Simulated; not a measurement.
# CrP, PBE: a self-consistent calculation at fixed positions

Program: an electronic-structure code (development build), plane waves with its own PAW datasets. The cell is a known structure type with other elements put in, at an estimated volume. It was generated, and needn't be a real material.

## Input

Lengths are in Å, energies in eV and positions fractional. Keys for the starting density, mixing and convergence are left out.

```yaml
crystal:
  lattice:
    - [0.0, 2.621714, 2.621714]
    - [2.621714, 0.0, 2.621714]
    - [2.621714, 2.621714, 0.0]
  atoms:
    - { symbol: Cr, position: [0.0, 0.0, 0.0] }
    - { symbol: P, position: [0.25, 0.25, 0.25] }
kpoints:
  mp_grid: { grid: [6, 6, 6], shift: [0.0, 0.0, 0.0] }
magnetization:
  spin_polarized: false
scf:
  occupations: { method: gaussian, width: 0.0251 }
  lower_state_search: "off"
hamiltonian:
  pseudopotentials: { kind: paw }
  xc: pbe
basis:
  ecutwfc: 420
```

## Result

- Free energy: -4132.8084 eV per cell, -2066.4042 eV per atom (its zero depends on the PAW datasets)
- Energy extrapolated to zero smearing: -4132.8073 eV per cell
- Valence electrons: 19
- k-points at the start of the run: 16
- Spin: not polarised

Electrons near each atom are the smooth valence density's integral over a sphere (radii in Å: Cr 1.40, P 1.39). The spheres may overlap, only waves up to 11 Å⁻¹ are summed, and the values aren't ionic charges.

| Atom | Electrons |
|---|---|
| Cr 1 | 13.63 |
| P 2 | 4.93 |

Long-wave Fourier components of the smooth valence density, as the integral over the cell of the density times exp(-iG·r), in electrons:

| h k l | d, Å | Re | Im |
|---|---|---|---|
| 0 0 1 | 3.027 | 9.39 | -1.84 |
| 0 1 0 | 3.027 | 9.39 | -1.84 |
| 1 0 0 | 3.027 | 9.39 | -1.84 |
| 1 1 1 | 3.027 | 9.39 | 1.84 |
| 0 1 1 | 2.622 | 7.24 | 0.00 |
| 1 0 1 | 2.622 | 7.24 | 0.00 |
| 1 1 0 | 2.622 | 7.24 | 0.00 |
| 0 1 -1 | 1.854 | 6.21 | 0.00 |
| 1 0 -1 | 1.854 | 6.21 | 0.00 |
| 1 1 2 | 1.854 | 6.21 | 0.00 |
| 1 2 1 | 1.854 | 6.21 | 0.00 |
| 1 -1 0 | 1.854 | 6.21 | 0.00 |
| 2 1 1 | 1.854 | 6.21 | 0.00 |
| 0 1 2 | 1.581 | 4.85 | -0.20 |

This state isn't known to be the ground state. Spin polarisation was switched off, and a magnetic state may lie much lower.
